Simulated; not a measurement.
# Rh4Ge4, r2SCAN: a self-consistent calculation at fixed positions

Program: an electronic-structure code (development build), plane waves with its own PAW datasets. The cell is a known structure type with other elements put in, at an estimated volume. It was generated, and needn't be a real material.

## Input

Lengths are in Å, energies in eV and positions fractional. Keys for the starting density, mixing and convergence are left out.

```yaml
crystal:
  lattice:
    - [5.69011234, 0.0, 0.0]
    - [0.0, 3.29797738, 0.0]
    - [0.0, 0.0, 6.42803592]
  atoms:
    - { symbol: Rh, position: [0.50059, 0.7513, 0.20348] }
    - { symbol: Rh, position: [0.00059, 0.7487, 0.29652] }
    - { symbol: Rh, position: [0.49941, 0.2487, 0.79652] }
    - { symbol: Rh, position: [0.99941, 0.2513, 0.70348] }
    - { symbol: Ge, position: [0.3172, 0.245, 0.4377] }
    - { symbol: Ge, position: [0.8172, 0.255, 0.0623] }
    - { symbol: Ge, position: [0.6828, 0.755, 0.5623] }
    - { symbol: Ge, position: [0.1828, 0.745, 0.9377] }
kpoints:
  mp_grid: { grid: [3, 6, 3], shift: [0.5, 0.5, 0.5] }
magnetization:
  spin_polarized: false
scf:
  occupations: { method: fermi_dirac }
  lower_state_search: "off"
hamiltonian:
  pseudopotentials: { kind: paw }
  xc: r2scan
basis:
  ecutwfc: 500
```

## Result

- Free energy: -42877.1598 eV per cell, -5359.6450 eV per atom (its zero depends on the PAW datasets)
- Energy extrapolated to zero smearing: -42877.1084 eV per cell
- Valence electrons: 124
- k-points at the start of the run: 18
- Spin: not polarised

Electrons near each atom are the smooth valence density's integral over a sphere (radii in Å: Rh 1.40, Ge 1.40). The spheres may overlap, only waves up to 11 Å⁻¹ are summed, and the values aren't ionic charges.

| Atom | Electrons |
|---|---|
| Rh 1 | 16.56 |
| Rh 2 | 16.56 |
| Rh 3 | 16.56 |
| Rh 4 | 16.56 |
| Ge 5 | 13.35 |
| Ge 6 | 13.35 |
| Ge 7 | 13.35 |
| Ge 8 | 13.35 |

Long-wave Fourier components of the smooth valence density, as its integral over the cell times exp(-iG·r), in electrons:

| h k l | d, Å | Re | Im |
|---|---|---|---|
| 1 0 1 | 4.261 | 1.80 | 0.00 |
| 1 0 -1 | 4.261 | 1.80 | 0.00 |
| 0 0 2 | 3.214 | -9.52 | 0.00 |
| 0 1 1 | 2.934 | 24.8 | 0.00 |
| 0 1 -1 | 2.934 | -26.8 | 0.00 |
| 1 1 0 | 2.853 | -0.82 | 0.00 |
| 1 -1 0 | 2.853 | -0.82 | 0.00 |
| 2 0 0 | 2.845 | 16.1 | 0.00 |
| 1 0 2 | 2.799 | 23.8 | 0.00 |
| 1 0 -2 | 2.799 | -23.8 | 0.00 |
| 1 1 1 | 2.608 | 29.4 | 0.00 |
| 1 1 -1 | 2.608 | 30.2 | 0.00 |
| 1 -1 1 | 2.608 | -30.2 | 0.00 |
| 1 -1 -1 | 2.608 | -29.4 | 0.00 |

This state isn't known to be the ground state.
